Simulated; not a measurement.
# YRbS2, HSE06: a self-consistent calculation at fixed positions

Program: an electronic-structure code (development build), plane waves with its own PAW datasets. The cell matches entry 2105804 of the Crystallography Open Database, at 1.043 times its volume per atom.

## Input

Lengths are in Å, energies in eV and positions fractional. Keys for the starting density, mixing and convergence are left out.

```yaml
crystal:
  lattice:
    - [4.101195, 0.0, 0.0]
    - [-2.050598, 3.551746, 0.0]
    - [-2.050598, 1.183915, 7.715751]
  atoms:
    - { symbol: "Y", position: [0.5, 0.5, 0.5] }
    - { symbol: Rb, position: [0.0, 0.0, 0.0] }
    - { symbol: S, position: [0.2309, 0.7691, 0.6927] }
    - { symbol: S, position: [0.7691, 0.2309, 0.3073] }
kpoints:
  mp_grid: { grid: [3, 3, 1], shift: [0, 0, 0] }
magnetization:
  spin_polarized: false
scf:
  occupations: { method: fermi_dirac }
hamiltonian:
  pseudopotentials: { kind: paw }
  xc: hse06
basis:
  ecutwfc: 420
```

## Result

The hybrid ran on the mesh above. Its free energy and density were then corrected to a 5×5×3 mesh, by adding the change that a PBE run showed between the two meshes.

- Free energy: -8934.1803 eV per cell, -2233.5451 eV per atom (its zero depends on the PAW datasets)
- Valence electrons: 32
- k-points at the start of the run: 4
- Spin: not polarised

Electrons near each atom are the smooth valence density's integral over a sphere (radii in Å: Y 1.40, Rb 1.40, S 1.32). The spheres may overlap, only waves up to 11 Å⁻¹ are summed, and the values aren't ionic charges.

| Atom | Electrons |
|---|---|
| Y 1 | 8.71 |
| Rb 2 | 7.48 |
| S 3 | 5.39 |
| S 4 | 5.39 |

Long-wave Fourier components of the smooth valence density, as its integral over the cell times exp(-iG·r), in electrons:

| h k l | d, Å | Re | Im |
|---|---|---|---|
| 0 0 1 | 7.716 | -5.58 | 0.00 |
| 0 0 2 | 3.858 | 6.22 | 0.00 |
| 0 1 0 | 3.511 | -0.21 | 0.00 |
| 1 -1 -1 | 3.511 | -0.21 | 0.00 |
| 1 0 0 | 3.511 | -0.21 | 0.00 |
| 0 1 1 | 3.396 | 4.34 | 0.00 |
| 1 0 -1 | 3.396 | 4.34 | 0.00 |
| 1 -1 0 | 3.396 | 4.34 | 0.00 |
| 0 1 -1 | 3.027 | 14.4 | 0.00 |
| 1 0 1 | 3.027 | 14.4 | 0.00 |
| 1 -1 -2 | 3.027 | 14.4 | 0.00 |
| 0 1 2 | 2.818 | 1.70 | 0.00 |
| 1 0 -2 | 2.818 | 1.70 | 0.00 |
| 1 -1 1 | 2.818 | 1.70 | 0.00 |

This state isn't known to be the ground state.
